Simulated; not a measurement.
# Cu4Mn2S6, PBEsol: a self-consistent calculation at fixed positions

Program: an electronic-structure code (development build), plane waves with its own PAW datasets. The cell is a known structure type with other elements put in, at an estimated volume. It was generated, and needn't be a real material.

## Input

Lengths are in Å, energies in eV and positions fractional. Keys for the starting density, mixing and convergence are left out.

```yaml
crystal:
  lattice:
    - [3.24632457, 5.62094471, 0.0]
    - [3.24632457, -5.62094471, 0.0]
    - [2.16948344, 0.0, -6.12132695]
  atoms:
    - { symbol: Cu, position: [0.09265, 0.92633, 0.96022] }
    - { symbol: Cu, position: [0.92633, 0.09265, 0.46022] }
    - { symbol: Cu, position: [0.76648, 0.26154, 0.96062] }
    - { symbol: Cu, position: [0.26154, 0.76648, 0.46062] }
    - { symbol: Mn, position: [0.43115, 0.60183, 0.95794] }
    - { symbol: Mn, position: [0.60183, 0.43115, 0.45794] }
    - { symbol: S, position: [0.82424, 0.00336, 0.85078] }
    - { symbol: S, position: [0.00336, 0.82424, 0.35078] }
    - { symbol: S, position: [0.65247, 0.11665, 0.32748] }
    - { symbol: S, position: [0.11665, 0.65247, 0.82748] }
    - { symbol: S, position: [0.45628, 0.27532, 0.86354] }
    - { symbol: S, position: [0.27532, 0.45628, 0.36354] }
kpoints:
  mp_grid: { grid: [4, 4, 3], shift: [0.5, 0.5, 0.0] }
magnetization:
  spin_polarized: false
scf:
  occupations: { method: fermi_dirac, width: 0.0229 }
  lower_state_search: "off"
hamiltonian:
  pseudopotentials: { kind: paw }
  xc: pbesol
basis:
  ecutwfc: 420
```

## Result

- Free energy: -39401.8829 eV per cell, -3283.4902 eV per atom (its zero depends on the PAW datasets)
- Energy extrapolated to zero smearing: -39401.8686 eV per cell
- Valence electrons: 142
- k-points at the start of the run: 16
- Spin: not polarised

Electrons near each atom are the smooth valence density's integral over a sphere (radii in Å: Cu 1.40, Mn 1.40, S 1.32). The spheres may overlap, only waves up to 11 Å⁻¹ are summed, and the values aren't ionic charges.

| Atom | Electrons |
|---|---|
| Cu 1 | 19.00 |
| Cu 2 | 19.00 |
| Cu 3 | 19.07 |
| Cu 4 | 19.07 |
| Mn 5 | 14.24 |
| Mn 6 | 14.24 |
| S 7 | 5.47 |
| S 8 | 5.47 |
| S 9 | 5.42 |
| S 10 | 5.42 |
| S 11 | 5.39 |
| S 12 | 5.39 |

Long-wave Fourier components of the smooth valence density, as its integral over the cell times exp(-iG·r), in electrons:

| h k l | d, Å | Re | Im |
|---|---|---|---|
| 1 -1 0 | 5.621 | -5.86 | 0.00 |
| 0 1 0 | 5.375 | 10.3 | -0.58 |
| 1 0 0 | 5.375 | 10.3 | -0.58 |
| 0 1 1 | 4.796 | 0.93 | -5.83 |
| 1 0 1 | 4.796 | -0.93 | 5.83 |
| 1 -1 1 | 4.140 | 2.38 | -7.06 |
| 1 -1 -1 | 4.140 | -2.38 | -7.06 |
| 0 1 -1 | 3.555 | -0.45 | -4.42 |
| 1 0 -1 | 3.555 | 0.45 | 4.42 |
| 1 -2 0 | 3.196 | -2.01 | 1.01 |
| 2 -1 0 | 3.196 | -2.01 | -1.01 |
| 0 1 2 | 3.076 | 6.78 | 4.28 |
| 1 0 2 | 3.076 | 6.78 | 4.28 |
| 0 0 2 | 3.061 | 64.1 | 53.3 |

This state isn't known to be the ground state.
